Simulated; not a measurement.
# B2Fe2Ho, PBE: a self-consistent calculation at fixed positions

Program: an electronic-structure code (development build), plane waves with its own PAW datasets. The cell matches entry 1510689 of the Crystallography Open Database, at 0.974 times its volume per atom.

## Input

Lengths are in Å, energies in eV and positions fractional. Keys for the starting density, mixing and convergence are left out.

```yaml
crystal:
  lattice:
    - [0.0, 3.496152, 0.0]
    - [3.496152, 0.0, 0.0]
    - [1.748076, 1.748076, -4.671284]
  atoms:
    - { symbol: B, position: [0.375, 0.375, 0.25] }
    - { symbol: B, position: [0.625, 0.625, 0.75] }
    - { symbol: Fe, position: [0.75, 0.25, 0.5] }
    - { symbol: Fe, position: [0.25, 0.75, 0.5] }
    - { symbol: Ho, position: [0.0, 0.0, 0.0] }
kpoints:
  mp_grid: { grid: [6, 6, 4], shift: [0.5, 0.5, 0.5] }
magnetization:
  spin_polarized: false
scf:
  occupations: { method: fermi_dirac }
  lower_state_search: "off"
hamiltonian:
  pseudopotentials: { kind: paw }
  xc: pbe
basis:
  ecutwfc: 420
```

## Result

- Free energy: -20591.3962 eV per cell, -4118.2792 eV per atom (its zero depends on the PAW datasets)
- Energy extrapolated to zero smearing: -20591.0209 eV per cell
- Valence electrons: 59
- k-points at the start of the run: 42
- Spin: not polarised

Electrons near each atom are the smooth valence density's integral over a sphere (radii in Å: B 1.15, Fe 1.40, Ho 1.40). The spheres may overlap, only waves up to 11 Å⁻¹ are summed, and the values aren't ionic charges.

| Atom | Electrons |
|---|---|
| B 1 | 2.95 |
| B 2 | 2.95 |
| Fe 3 | 16.43 |
| Fe 4 | 16.43 |
| Ho 5 | 19.14 |

Long-wave Fourier components of the smooth valence density, as its integral over the cell times exp(-iG·r), in electrons:

| h k l | d, Å | Re | Im |
|---|---|---|---|
| 0 0 1 | 4.671 | -10.5 | 0.00 |
| 0 1 0 | 3.274 | 12.2 | 0.00 |
| 0 1 1 | 3.274 | 12.2 | 0.00 |
| 1 0 0 | 3.274 | 12.2 | 0.00 |
| 1 0 1 | 3.274 | 12.2 | 0.00 |
| 1 1 1 | 2.472 | -6.58 | 0.00 |
| 1 -1 0 | 2.472 | -6.58 | 0.00 |
| 0 0 2 | 2.336 | 28.5 | 0.00 |
| 0 1 2 | 2.325 | 12.2 | 0.00 |
| 0 1 -1 | 2.325 | 12.2 | 0.00 |
| 1 0 2 | 2.325 | 12.2 | 0.00 |
| 1 0 -1 | 2.325 | 12.2 | 0.00 |
| 1 1 0 | 2.185 | 28.4 | 0.00 |
| 1 1 2 | 2.185 | 28.4 | 0.00 |

This state isn't known to be the ground state.
